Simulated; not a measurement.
# Cl2P2Sb2, PBE: a self-consistent calculation at fixed positions

Program: an electronic-structure code (development build), plane waves with its own PAW datasets. The cell is a known structure type with other elements put in, at an estimated volume. It was generated, and needn't be a real material.

## Input

Lengths are in Å, energies in eV and positions fractional. Keys for the starting density, mixing and convergence are left out.

```yaml
crystal:
  lattice:
    - [4.222891, 0.0, 0.0]
    - [0.0, 4.222891, 0.0]
    - [0.0, 0.0, 7.157801]
  atoms:
    - { symbol: Cl, position: [0.0, 0.5, 0.635] }
    - { symbol: Cl, position: [0.5, 0.0, 0.365] }
    - { symbol: P, position: [0.0, 0.0, 0.0] }
    - { symbol: P, position: [0.5, 0.5, 0.0] }
    - { symbol: Sb, position: [0.0, 0.5, 0.18] }
    - { symbol: Sb, position: [0.5, 0.0, 0.82] }
kpoints:
  mp_grid: { grid: [4, 4, 3], shift: [0.0, 0.0, 0.5] }
magnetization:
  spin_polarized: false
scf:
  occupations: { method: fermi_dirac }
  lower_state_search: "off"
hamiltonian:
  pseudopotentials: { kind: paw }
  xc: pbe
basis:
  ecutwfc: 420
```

## Result

- Free energy: -16638.1919 eV per cell, -2773.0320 eV per atom (its zero depends on the PAW datasets)
- Energy extrapolated to zero smearing: -16638.1388 eV per cell
- Valence electrons: 54
- k-points at the start of the run: 12
- Spin: not polarised

Electrons near each atom are the smooth valence density's integral over a sphere (radii in Å: Cl 1.28, P 1.39, Sb 1.40). The spheres may overlap, only waves up to 11 Å⁻¹ are summed, and the values aren't ionic charges.

| Atom | Electrons |
|---|---|
| Cl 1 | 6.13 |
| Cl 2 | 6.13 |
| P 3 | 4.82 |
| P 4 | 4.82 |
| Sb 5 | 13.24 |
| Sb 6 | 13.24 |

Long-wave Fourier components of the smooth valence density, as its integral over the cell times exp(-iG·r), in electrons:

| h k l | d, Å | Re | Im |
|---|---|---|---|
| 0 0 1 | 7.158 | 11.2 | 0.00 |
| 0 1 1 | 3.637 | 0.00 | 11.7 |
| 0 1 -1 | 3.637 | 0.00 | -11.7 |
| 1 0 1 | 3.637 | 0.00 | -11.7 |
| 1 0 -1 | 3.637 | 0.00 | 11.7 |
| 0 0 2 | 3.579 | -9.01 | 0.00 |
| 1 1 0 | 2.986 | -21.0 | 0.00 |
| 1 -1 0 | 2.986 | -21.0 | 0.00 |
| 1 1 1 | 2.756 | -0.08 | 0.00 |
| 1 1 -1 | 2.756 | -0.08 | 0.00 |
| 1 -1 1 | 2.756 | -0.08 | 0.00 |
| 1 -1 -1 | 2.756 | -0.08 | 0.00 |
| 0 1 2 | 2.730 | 0.00 | 18.6 |
| 0 1 -2 | 2.730 | 0.00 | -18.6 |

This state isn't known to be the ground state.
